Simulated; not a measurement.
# SnGd6, a composed functional: a self-consistent calculation at fixed positions

Program: an electronic-structure code (development build), plane waves with its own PAW datasets. The system is an isolated atom, molecule or cluster in a periodic box.

## Input

Lengths are in Å, energies in eV and positions fractional. Keys for the starting density, mixing and convergence are left out.

```yaml
crystal:
  lattice:
    - [14.27283, 0.0, 0.0]
    - [0.0, 14.27283, 0.0]
    - [0.0, 0.0, 14.27283]
  atoms:
    - { symbol: Sn, position: [0.5, 0.5, 0.5] }
    - { symbol: Gd, position: [0.626207665, 0.565291181, 0.683836693] }
    - { symbol: Gd, position: [0.373792335, 0.565291181, 0.683836693] }
    - { symbol: Gd, position: [0.373792335, 0.743848784, 0.5] }
    - { symbol: Gd, position: [0.626207665, 0.743848784, 0.5] }
    - { symbol: Gd, position: [0.373792335, 0.565291181, 0.316163307] }
    - { symbol: Gd, position: [0.626207665, 0.565291181, 0.316163307] }
kpoints:
  mp_grid: { grid: [1, 1, 1], shift: [0.0, 0.0, 0.0] }
magnetization:
  spin_polarized: false
scf:
  occupations: { method: fermi_dirac }
  lower_state_search: "off"
hamiltonian:
  pseudopotentials: { kind: paw }
  xc: { exchange: { slater: 0.74, rpw86: 0.26 }, correlation: pbesol }
basis:
  ecutwfc: 420
```

## Result

- Free energy: -60770.5313 eV per cell, -8681.5045 eV per atom (its zero depends on the PAW datasets)
- Energy extrapolated to zero smearing: -60767.5950 eV per cell
- Valence electrons: 122
- k-points at the start of the run: 1
- Spin: not polarised

Electrons near each atom are the smooth valence density's integral over a sphere (radii in Å: Sn 1.40, Gd 1.40). The spheres may overlap, only waves up to 11 Å⁻¹ are summed, and the values aren't ionic charges.

| Atom | Electrons |
|---|---|
| Sn 1 | 12.21 |
| Gd 2 | 15.78 |
| Gd 3 | 15.78 |
| Gd 4 | 15.77 |
| Gd 5 | 15.77 |
| Gd 6 | 15.78 |
| Gd 7 | 15.78 |

Long-wave Fourier components of the smooth valence density, as its integral over the cell times exp(-iG·r), in electrons:

| h k l | d, Å | Re | Im |
|---|---|---|---|
| 0 0 1 | 14.273 | -76.8 | 0.00 |
| 0 1 0 | 14.273 | -78.9 | 62.6 |
| 1 0 0 | 14.273 | -87.3 | 0.00 |
| 0 1 1 | 10.092 | 39.9 | -44.6 |
| 0 1 -1 | 10.092 | 39.9 | -44.6 |
| 1 0 1 | 10.092 | 56.4 | 0.00 |
| 1 0 -1 | 10.092 | 56.4 | 0.00 |
| 1 1 0 | 10.092 | 57.8 | -42.6 |
| 1 -1 0 | 10.092 | 57.8 | 42.6 |
| 1 1 1 | 8.240 | -31.1 | 30.4 |
| 1 1 -1 | 8.240 | -31.1 | 30.4 |
| 1 -1 1 | 8.240 | -31.1 | -30.4 |
| 1 -1 -1 | 8.240 | -31.1 | -30.4 |
| 0 0 2 | 7.136 | 1.92 | 0.00 |

This state isn't known to be the ground state.
